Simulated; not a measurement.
# TiS2Li, r2SCAN with spin-orbit coupling: a self-consistent calculation at fixed positions

Program: an electronic-structure code (development build), plane waves with its own PAW datasets. The cell is strained, with displaced atoms. It was generated, and needn't be a real material.

## Input

Lengths are in Å, energies in eV and positions fractional. Keys for the starting density, mixing and convergence are left out.

```yaml
crystal:
  lattice:
    - [3.486865, -0.017802, 0.006641]
    - [-1.75885, 3.04925, 0.000928]
    - [0.011106, 0.008204, 5.841148]
  atoms:
    - { symbol: Ti, position: [0.96868, 0.938965, 0.971399], spin: 1, spin_axis: [-0.86233, 0.4628, -0.20545] }
    - { symbol: S, position: [0.324003, 0.655, 0.254309] }
    - { symbol: S, position: [0.647784, 0.335362, 0.760728] }
    - { symbol: Li, position: [0.977089, 0.966573, 0.469358] }
kpoints:
  mp_grid: { grid: [6, 6, 3], shift: [0.0, 0.0, 0.0] }
magnetization:
  noncollinear: true
  spin_orbit: true
scf:
  occupations: { method: fermi_dirac }
hamiltonian:
  pseudopotentials: { kind: paw_fr }
  xc: r2scan
basis:
  ecutwfc: 500
```

## Result

- Free energy: -4525.8109 eV per cell, -1131.4527 eV per atom (its zero depends on the PAW datasets)
- Energy extrapolated to zero smearing: -4525.7912 eV per cell
- Valence electrons: 27
- k-points at the start of the run: 108
- Spin: spinor wavefunctions
- Total spin moment of the cell: about (-0.8, 0.4, -0.2) μB

Electrons near each atom are the smooth valence density's integral over a sphere (radii in Å: Ti 1.40, S 1.32, Li 1.40). The spheres may overlap, only waves up to 11 Å⁻¹ are summed, and the values aren't ionic charges. The spin moments are the program's own, under a smooth weight round each atom that overlaps its neighbours', so an atom can show some of a neighbour's spin and they needn't add up to the total.

| Atom | Electrons | Spin moment (x, y, z), μB |
|---|---|---|
| Ti 1 | 11.06 | -0.58, 0.31, -0.14 |
| S 2 | 5.46 | 0.00, 0.00, 0.00 |
| S 3 | 5.61 | -0.04, 0.02, -0.01 |
| Li 4 | 3.06 | -0.01, 0.01, 0.00 |

Long-wave Fourier components of the smooth valence density, as the integral over the cell of the density times exp(-iG·r), in electrons:

| h k l | d, Å | Re | Im |
|---|---|---|---|
| 0 0 1 | 5.841 | 7.76 | 1.28 |
| 0 1 0 | 3.040 | 5.68 | 3.08 |
| 1 -1 0 | 3.038 | 6.70 | -1.65 |
| 1 0 0 | 3.011 | 6.16 | 1.45 |
| 0 0 2 | 2.921 | 3.20 | 3.73 |
| 0 1 1 | 2.700 | 7.60 | 2.77 |
| 1 -1 1 | 2.697 | 8.78 | -0.24 |
| 0 1 -1 | 2.694 | 1.04 | 1.06 |
| 1 -1 -1 | 2.693 | 0.57 | -2.39 |
| 1 0 1 | 2.682 | 0.79 | 1.73 |
| 1 0 -1 | 2.672 | 8.35 | 0.70 |
| 0 1 2 | 2.109 | 6.26 | 4.26 |
| 1 -1 2 | 2.107 | 7.51 | 1.39 |
| 1 -1 -2 | 2.103 | 6.43 | -3.21 |

This state isn't known to be the ground state.
